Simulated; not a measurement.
# Si2, a composed functional: a self-consistent calculation at fixed positions

Program: an electronic-structure code (development build), plane waves with its own PAW datasets. The cell is a crystal's, with a point defect. It was generated, and needn't be a real material.

## Input

Lengths are in Å, energies in eV and positions fractional. Keys for the starting density, mixing and convergence are left out.

```yaml
crystal:
  lattice:
    - [3.838202, -0.069133, 0.100381]
    - [-1.978972, 3.347092, 0.09399]
    - [0.107981, 0.179091, 4.176697]
  atoms:
    - { symbol: Si, position: [0.351183, 0.743931, 0.452624] }
    - { symbol: Si, position: [0.674873, 0.359645, 0.446515] }
kpoints:
  mp_grid: { grid: [3, 3, 3], shift: [0, 0, 0] }
magnetization:
  spin_polarized: false
scf:
  occupations: { method: gaussian, width: 0.0424 }
hamiltonian:
  pseudopotentials: { kind: paw }
  xc:
    exchange: pbe
    correlation: pbe
    exx: { coeff: 0.286, omega: 0.261 }
basis:
  ecutwfc: 420
```

## Result

The hybrid ran on the mesh above. Its free energy and density were then corrected to a 6×5×4 mesh, by adding the change that a PBE run showed between the two meshes.

- Free energy: -1270.8297 eV per cell, -635.4149 eV per atom (its zero depends on the PAW datasets)
- Valence electrons: 8
- k-points at the start of the run: 14
- Spin: not polarised

Electrons near each atom are the smooth valence density's integral over a sphere (radii in Å: Si 1.40). The spheres may overlap, only waves up to 11 Å⁻¹ are summed, and the values aren't ionic charges.

| Atom | Electrons |
|---|---|
| Si 1 | 3.64 |
| Si 2 | 3.64 |

Long-wave Fourier components of the smooth valence density, as its integral over the cell times exp(-iG·r), in electrons:

| h k l | d, Å | Re | Im |
|---|---|---|---|
| 0 0 1 | 4.160 | -3.82 | -1.25 |
| 1 -1 0 | 3.373 | -1.75 | -0.43 |
| 0 1 0 | 3.301 | -0.88 | 0.30 |
| 1 0 0 | 3.259 | -1.41 | 0.12 |
| 0 1 1 | 2.704 | 0.54 | 0.00 |
| 1 0 1 | 2.685 | 0.81 | 0.20 |
| 1 -1 1 | 2.624 | 0.74 | 0.47 |
| 1 -1 -1 | 2.616 | 0.90 | -0.07 |
| 0 1 -1 | 2.482 | 0.35 | -0.26 |
| 1 0 -1 | 2.461 | 0.52 | -0.22 |
| 0 0 2 | 2.080 | 0.38 | 0.28 |
| 1 -2 0 | 1.942 | -0.22 | -0.14 |
| 2 -1 0 | 1.916 | -0.18 | -0.03 |
| 1 1 0 | 1.877 | -0.37 | 0.16 |

This state isn't known to be the ground state.
